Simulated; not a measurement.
# S, PBE: a self-consistent calculation at fixed positions

Program: an electronic-structure code (development build), plane waves with its own PAW datasets. The system is an isolated atom, molecule or cluster in a periodic box.

## Input

Lengths are in Å, energies in eV and positions fractional. Keys for the starting density, mixing and convergence are left out.

```yaml
crystal:
  lattice:
    - [11.347313, 0.0, 0.0]
    - [0.0, 11.245037, 0.0]
    - [0.0, 0.0, 10.945105]
  atoms:
    - { symbol: S, position: [0.5, 0.5, 0.5], spin: 2.0 }
kpoints:
  mp_grid: { grid: [1, 1, 1], shift: [0.0, 0.0, 0.0] }
magnetization:
  spin_polarized: true
scf:
  occupations: { method: fermi_dirac }
hamiltonian:
  pseudopotentials: { kind: paw }
  xc: pbe
basis:
  ecutwfc: 420
```

## Result

- Free energy: -899.0266 eV per cell, -899.0266 eV per atom (its zero depends on the PAW datasets)
- Energy extrapolated to zero smearing: -898.9760 eV per cell
- Valence electrons: 6
- k-points at the start of the run: 1
- Spin: collinear
- Total spin moment of the cell: about 2.0 μB

Electrons near each atom are the smooth valence density's integral over a sphere (radii in Å: S 1.32). The spheres may overlap, only waves up to 11 Å⁻¹ are summed, and the values aren't ionic charges. The spin moments are the program's own, from other spheres that don't overlap.

| Atom | Electrons | Spin moment, μB |
|---|---|---|
| S 1 | 4.71 | 2.00 |

Long-wave Fourier components of the smooth valence density, as its integral over the cell times exp(-iG·r), in electrons:

| h k l | d, Å | Re | Im |
|---|---|---|---|
| 1 0 0 | 11.347 | -5.64 | 0.00 |
| 0 1 0 | 11.245 | -5.58 | 0.00 |
| 0 0 1 | 10.945 | -5.62 | 0.00 |
| 1 1 0 | 7.987 | 5.25 | 0.00 |
| 1 -1 0 | 7.987 | 5.25 | 0.00 |
| 1 0 1 | 7.878 | 5.29 | 0.00 |
| 1 0 -1 | 7.878 | 5.29 | 0.00 |
| 0 1 1 | 7.843 | 5.23 | 0.00 |
| 0 1 -1 | 7.843 | 5.23 | 0.00 |
| 1 1 1 | 6.452 | -4.93 | 0.00 |
| 1 1 -1 | 6.452 | -4.93 | 0.00 |
| 1 -1 1 | 6.452 | -4.93 | 0.00 |
| 1 -1 -1 | 6.452 | -4.93 | 0.00 |
| 2 0 0 | 5.674 | 4.72 | 0.00 |

This state isn't known to be the ground state.
